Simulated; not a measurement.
# NiSnF6, PBE with spin-orbit coupling: a self-consistent calculation at fixed positions

Program: an electronic-structure code (development build), plane waves with its own PAW datasets. The cell is strained, with displaced atoms. It was generated, and needn't be a real material.

## Input

Lengths are in Å, energies in eV and positions fractional. Keys for the starting density, mixing and convergence are left out.

```yaml
crystal:
  lattice:
    - [2.575835, 4.455497, 0.01462]
    - [-2.499616, 4.411492, 0.024942]
    - [-2.534214, 1.476165, 4.559775]
  atoms:
    - { symbol: Ni, position: [0.472978, 0.038706, 0.500678], spin: 2, spin_axis: [-0.46744, 0.27228, 0.84105] }
    - { symbol: Sn, position: [0.99896, 0.008717, 0.993557] }
    - { symbol: F, position: [0.448093, 0.52237, 0.250185] }
    - { symbol: F, position: [0.038043, 0.185688, 0.250432] }
    - { symbol: F, position: [0.797304, 0.769994, 0.249619] }
    - { symbol: F, position: [0.579822, 0.442338, 0.735819] }
    - { symbol: F, position: [0.00956, 0.817001, 0.759615] }
    - { symbol: F, position: [0.212247, 0.236966, 0.754331] }
kpoints:
  mp_grid: { grid: [4, 5, 4], shift: [0.0, 0.0, 0.0] }
magnetization:
  noncollinear: true
  spin_orbit: true
scf:
  occupations: { method: fermi_dirac }
hamiltonian:
  pseudopotentials: { kind: paw_fr }
  xc: pbe
basis:
  ecutwfc: 420
```

## Result

- Free energy: -16715.2977 eV per cell, -2089.4122 eV per atom (its zero depends on the PAW datasets)
- Energy extrapolated to zero smearing: -16715.2967 eV per cell
- Valence electrons: 74
- k-points at the start of the run: 80
- Spin: spinor wavefunctions
- Total spin moment of the cell: about (-0.9, 0.5, 1.7) μB

Electrons near each atom are the smooth valence density's integral over a sphere (radii in Å: Ni 1.38, Sn 1.40, F 0.96). The spheres may overlap, only waves up to 11 Å⁻¹ are summed, and the values aren't ionic charges. The spin moments are the program's own, under a smooth weight round each atom that overlaps its neighbours', so an atom can show some of a neighbour's spin and they needn't add up to the total.

| Atom | Electrons | Spin moment (x, y, z), μB |
|---|---|---|
| Ni 1 | 16.66 | -0.78, 0.45, 1.40 |
| Sn 2 | 12.78 | 0.00, 0.00, 0.01 |
| F 3 | 6.68 | -0.04, 0.03, 0.08 |
| F 4 | 6.68 | -0.03, 0.02, 0.06 |
| F 5 | 6.67 | -0.02, 0.01, 0.04 |
| F 6 | 6.71 | -0.02, 0.01, 0.03 |
| F 7 | 6.72 | -0.02, 0.01, 0.03 |
| F 8 | 6.69 | -0.04, 0.02, 0.07 |

Long-wave Fourier components of the smooth valence density, as the integral over the cell of the density times exp(-iG·r), in electrons:

| h k l | d, Å | Re | Im |
|---|---|---|---|
| 0 0 1 | 4.548 | -5.02 | 0.43 |
| 1 0 0 | 4.221 | -0.66 | -3.43 |
| 1 1 0 | 4.205 | -0.45 | 0.92 |
| 0 1 1 | 4.173 | 0.11 | 4.13 |
| 1 1 1 | 3.732 | 18.2 | 0.82 |
| 1 0 -1 | 3.718 | 18.6 | 1.52 |
| 0 1 0 | 3.667 | 17.7 | -5.33 |
| 1 0 1 | 2.705 | 25.5 | 2.31 |
| 0 1 2 | 2.700 | 23.7 | -0.69 |
| 1 1 -1 | 2.692 | 23.7 | -2.59 |
| 2 1 0 | 2.573 | 7.36 | 1.25 |
| 1 -1 -1 | 2.537 | 5.25 | 7.64 |
| 1 2 1 | 2.535 | 4.41 | -2.00 |
| 1 1 2 | 2.333 | -9.19 | 0.28 |

This state isn't known to be the ground state.
